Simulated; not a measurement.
# Ag4Na2, PBE: a self-consistent calculation at fixed positions

Program: an electronic-structure code (development build), plane waves with its own PAW datasets. The cell is strained, with displaced atoms. It was generated, and needn't be a real material.

## Input

Lengths are in Å, energies in eV and positions fractional. Keys for the starting density, mixing and convergence are left out.

```yaml
crystal:
  lattice:
    - [0.029105, 3.777715, 4.080064]
    - [4.02815, 0.067793, 4.041376]
    - [3.979985, 3.690862, 0.115958]
  atoms:
    - { symbol: Ag, position: [0.61494, 0.635161, 0.635645] }
    - { symbol: Ag, position: [0.135952, 0.620896, 0.603165] }
    - { symbol: Ag, position: [0.616335, 0.621459, 0.149286] }
    - { symbol: Ag, position: [0.635063, 0.133213, 0.600514] }
    - { symbol: Na, position: [0.987111, 0.998763, 0.002669] }
    - { symbol: Na, position: [0.258744, 0.225336, 0.269396] }
kpoints:
  mp_grid: { grid: [4, 4, 4], shift: [0.5, 0.5, 0.0] }
magnetization:
  spin_polarized: false
scf:
  occupations: { method: fermi_dirac }
  lower_state_search: "off"
hamiltonian:
  pseudopotentials: { kind: paw }
  xc: pbe
basis:
  ecutwfc: 420
```

## Result

- Free energy: -33335.1770 eV per cell, -5555.8628 eV per atom (its zero depends on the PAW datasets)
- Energy extrapolated to zero smearing: -33335.1467 eV per cell
- Valence electrons: 94
- k-points at the start of the run: 32
- Spin: not polarised

Electrons near each atom are the smooth valence density's integral over a sphere (radii in Å: Ag 1.40, Na 1.40). The spheres may overlap, only waves up to 11 Å⁻¹ are summed, and the values aren't ionic charges.

| Atom | Electrons |
|---|---|
| Ag 1 | 18.14 |
| Ag 2 | 18.15 |
| Ag 3 | 18.21 |
| Ag 4 | 18.19 |
| Na 5 | 8.32 |
| Na 6 | 8.33 |

Long-wave Fourier components of the smooth valence density, as its integral over the cell times exp(-iG·r), in electrons:

| h k l | d, Å | Re | Im |
|---|---|---|---|
| 1 1 1 | 4.572 | -13.0 | -15.4 |
| 1 0 0 | 4.532 | -16.4 | 13.8 |
| 0 1 0 | 4.464 | -13.7 | 14.2 |
| 0 0 1 | 4.395 | -19.3 | 10.1 |
| 1 1 0 | 4.000 | 3.50 | -0.15 |
| 0 1 1 | 3.989 | 0.89 | -0.20 |
| 1 0 1 | 3.698 | 1.77 | 1.67 |
| 1 2 1 | 2.852 | 12.9 | 3.93 |
| 1 0 -1 | 2.797 | 13.0 | 0.02 |
| 2 1 1 | 2.772 | 12.7 | -0.30 |
| 1 -1 0 | 2.720 | 12.5 | 2.23 |
| 1 1 2 | 2.704 | 12.5 | 8.53 |
| 0 1 -1 | 2.662 | 12.7 | 0.97 |
| 2 2 1 | 2.433 | 20.5 | -20.6 |

This state isn't known to be the ground state.
